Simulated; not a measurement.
# Pt2Ba2, r2SCAN: a self-consistent calculation at fixed positions

Program: an electronic-structure code (development build), plane waves with its own PAW datasets. The cell is strained, with displaced atoms. It was generated, and needn't be a real material.

## Input

Lengths are in Å, energies in eV and positions fractional. Keys for the starting density, mixing and convergence are left out.

```yaml
crystal:
  lattice:
    - [2.536011, 4.41783, -0.088942]
    - [-2.452795, 4.369785, -0.059368]
    - [-0.031697, -0.091773, 5.287525]
  atoms:
    - { symbol: Pt, position: [0.021863, 0.004012, 0.988219] }
    - { symbol: Pt, position: [0.004446, 0.00832, 0.500123] }
    - { symbol: Ba, position: [0.350489, 0.323915, 0.274134] }
    - { symbol: Ba, position: [0.681754, 0.67425, 0.752222] }
kpoints:
  mp_grid: { grid: [4, 4, 4], shift: [0.5, 0.5, 0.0] }
magnetization:
  spin_polarized: false
scf:
  occupations: { method: fermi_dirac, width: 0.0144 }
  lower_state_search: "off"
hamiltonian:
  pseudopotentials: { kind: paw }
  xc: r2scan
basis:
  ecutwfc: 500
```

## Result

- Free energy: -37005.9050 eV per cell, -9251.4763 eV per atom (its zero depends on the PAW datasets)
- Energy extrapolated to zero smearing: -37005.9050 eV per cell
- Valence electrons: 56
- k-points at the start of the run: 32
- Spin: not polarised

Electrons near each atom are the smooth valence density's integral over a sphere (radii in Å: Pt 1.40, Ba 1.40). The spheres may overlap, only waves up to 11 Å⁻¹ are summed, and the values aren't ionic charges.

| Atom | Electrons |
|---|---|
| Pt 1 | 17.09 |
| Pt 2 | 17.13 |
| Ba 3 | 7.43 |
| Ba 4 | 7.44 |

Long-wave Fourier components of the smooth valence density, as the integral over the cell of the density times exp(-iG·r), in electrons:

| h k l | d, Å | Re | Im |
|---|---|---|---|
| 0 0 1 | 5.285 | -0.96 | 1.20 |
| 1 1 0 | 4.391 | 22.1 | -2.87 |
| 1 0 0 | 4.373 | 22.6 | -1.76 |
| 0 1 0 | 4.303 | 23.1 | -1.12 |
| 1 1 -1 | 3.436 | -7.18 | -1.82 |
| 1 0 -1 | 3.415 | 7.34 | -2.38 |
| 0 1 -1 | 3.348 | 7.53 | 0.10 |
| 0 1 1 | 3.326 | -7.01 | 1.76 |
| 1 0 1 | 3.325 | -6.67 | 0.80 |
| 1 1 1 | 3.322 | 7.02 | -1.38 |
| 0 0 2 | 2.643 | 13.8 | 2.26 |
| 2 1 0 | 2.546 | 22.3 | -4.57 |
| 1 2 0 | 2.504 | 22.0 | -3.24 |
| 1 -1 0 | 2.494 | 22.0 | -1.24 |

This state isn't known to be the ground state.
